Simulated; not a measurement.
# NiPbF6, a composed functional +U: a self-consistent calculation at fixed positions

Program: an electronic-structure code (development build), plane waves with its own PAW datasets. The cell is a known structure type with other elements put in, at an estimated volume. It was generated, and needn't be a real material.

## Input

Lengths are in Å, energies in eV and positions fractional. Keys for the starting density, mixing and convergence are left out.

```yaml
crystal:
  lattice:
    - [2.60007019, 4.50345092, 0.0]
    - [-2.60007019, 4.50345092, 0.0]
    - [-2.60007019, 1.50114729, 4.60913799]
  atoms:
    - { symbol: Ni, position: [0.0, 0.0, 0.0] }
    - { symbol: Pb, position: [0.5, 0.0, 0.5] }
    - { symbol: F, position: [0.239, 0.859, 0.76] }
    - { symbol: F, position: [0.902, 0.479, 0.76] }
    - { symbol: F, position: [0.619, 0.142, 0.76] }
    - { symbol: F, position: [0.761, 0.141, 0.24] }
    - { symbol: F, position: [0.098, 0.521, 0.24] }
    - { symbol: F, position: [0.381, 0.858, 0.24] }
kpoints:
  mp_grid: { grid: [4, 5, 4], shift: [0.0, 0.0, 0.0] }
magnetization:
  spin_polarized: false
scf:
  occupations: { method: fermi_dirac }
  lower_state_search: "off"
hamiltonian:
  pseudopotentials: { kind: paw }
  xc:
    exchange: { pbe: { weight: 1.0, kappa: 1.171, mu: 0.2312 } }
    correlation: pbesol
  hubbard: { projectors: atomic, sites: [{ species: Ni, l: d, u_eff: 4.45 }] }
basis:
  ecutwfc: 420
```

## Result

- Free energy: -22675.3204 eV per cell, -2834.4151 eV per atom (its zero depends on the PAW datasets)
- Energy extrapolated to zero smearing: -22675.2456 eV per cell
- Valence electrons: 74
- k-points at the start of the run: 42
- Spin: not polarised

Electrons near each atom are the smooth valence density's integral over a sphere (radii in Å: Ni 1.38, Pb 1.40, F 0.96). The spheres may overlap, only waves up to 11 Å⁻¹ are summed, and the values aren't ionic charges.

| Atom | Electrons |
|---|---|
| Ni 1 | 17.91 |
| Pb 2 | 12.15 |
| F 3 | 6.70 |
| F 4 | 6.70 |
| F 5 | 6.70 |
| F 6 | 6.70 |
| F 7 | 6.70 |
| F 8 | 6.70 |

Eigenvalues of the Hubbard occupation matrices (for one spin):

- Ni 1 3d: 0.62 0.63 1.00 1.00 1.00

Long-wave Fourier components of the smooth valence density, as its integral over the cell times exp(-iG·r), in electrons:

| h k l | d, Å | Re | Im |
|---|---|---|---|
| 0 0 1 | 4.609 | 7.81 | 0.00 |
| 1 1 0 | 4.282 | 7.43 | 0.00 |
| 0 1 1 | 4.282 | 7.43 | 0.00 |
| 1 0 0 | 4.282 | 7.43 | 0.00 |
| 1 1 1 | 3.773 | 26.7 | 0.00 |
| 1 0 -1 | 3.773 | 26.7 | 0.00 |
| 0 1 0 | 3.773 | 26.7 | 0.00 |
| 0 1 2 | 2.742 | 17.0 | 0.00 |
| 1 1 -1 | 2.742 | 17.0 | 0.00 |
| 1 0 1 | 2.742 | 17.0 | 0.00 |
| 1 2 1 | 2.600 | 4.34 | 0.00 |
| 2 1 0 | 2.600 | 4.34 | 0.00 |
| 1 -1 -1 | 2.600 | 4.34 | 0.00 |
| 1 0 -2 | 2.357 | 5.03 | 0.00 |

This state isn't known to be the ground state.
